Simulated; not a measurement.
# F6Cs2MnK, r2SCANh: a self-consistent calculation at fixed positions

Program: an electronic-structure code (development build), plane waves with its own PAW datasets. The cell is strained, with displaced atoms. It was generated, and needn't be a real material.

## Input

Lengths are in Å, energies in eV and positions fractional. Keys for the starting density, mixing and convergence are left out.

```yaml
crystal:
  lattice:
    - [-0.023615, 6.187261, -0.110567]
    - [6.006431, -0.023615, 0.10978]
    - [2.910936, 3.162871, -4.302427]
  atoms:
    - { symbol: F, position: [0.22724, 0.206108, 0.571111] }
    - { symbol: F, position: [0.783993, 0.782002, 0.432718] }
    - { symbol: F, position: [0.225527, 0.224865, 0.985238] }
    - { symbol: F, position: [0.213881, 0.777544, 0.997172] }
    - { symbol: F, position: [0.782999, 0.780296, 0.002047] }
    - { symbol: F, position: [0.788377, 0.21728, 0.012127] }
    - { symbol: Cs, position: [0.246594, 0.7694, 0.49723] }
    - { symbol: Cs, position: [0.740452, 0.246778, 0.50822] }
    - { symbol: Mn, position: [0.99119, 0.983631, 0.004199] }
    - { symbol: K, position: [0.511244, 0.4976, 0.996593] }
kpoints:
  mp_grid: { grid: [2, 2, 3], shift: [0, 0, 0] }
magnetization:
  spin_polarized: false
scf:
  occupations: { method: fermi_dirac }
hamiltonian:
  pseudopotentials: { kind: paw }
  xc: r2scanh
basis:
  ecutwfc: 500
```

## Result

The hybrid ran on the mesh above. Its free energy and density were then corrected to a 4×4×4 mesh, by adding the change that an r2SCAN run showed between the two meshes.

- Free energy: -21685.0269 eV per cell, -2168.5027 eV per atom (its zero depends on the PAW datasets)
- Valence electrons: 84
- k-points at the start of the run: 8
- Spin: not polarised

Electrons near each atom are the smooth valence density's integral over a sphere (radii in Å: F 0.96, Cs 1.40, Mn 1.40, K 1.40). The spheres may overlap, only waves up to 11 Å⁻¹ are summed, and the values aren't ionic charges.

| Atom | Electrons |
|---|---|
| F 1 | 6.78 |
| F 2 | 6.79 |
| F 3 | 6.76 |
| F 4 | 6.78 |
| F 5 | 6.82 |
| F 6 | 6.78 |
| Cs 7 | 6.72 |
| Cs 8 | 6.72 |
| Mn 9 | 16.02 |
| K 10 | 7.97 |

Long-wave Fourier components of the smooth valence density, as its integral over the cell times exp(-iG·r), in electrons:

| h k l | d, Å | Re | Im |
|---|---|---|---|
| 1 0 1 | 5.109 | 15.5 | 0.42 |
| 0 1 0 | 5.009 | 14.2 | 1.20 |
| 1 0 0 | 4.935 | 13.0 | 0.96 |
| 0 1 1 | 4.839 | 12.4 | 0.79 |
| 1 -1 0 | 4.322 | 22.1 | -2.84 |
| 0 0 1 | 4.298 | 22.2 | 0.27 |
| 1 1 1 | 4.293 | 21.9 | 1.28 |
| 1 -1 1 | 3.130 | 13.4 | 1.08 |
| 2 0 1 | 3.092 | 13.0 | 0.29 |
| 1 1 0 | 3.039 | 11.8 | 1.80 |
| 1 1 2 | 3.036 | 12.5 | 0.05 |
| 0 2 1 | 3.002 | 11.3 | 1.96 |
| 1 -1 -1 | 2.971 | 11.4 | -0.12 |
| 2 -1 1 | 2.663 | 4.33 | 0.48 |

This state isn't known to be the ground state.
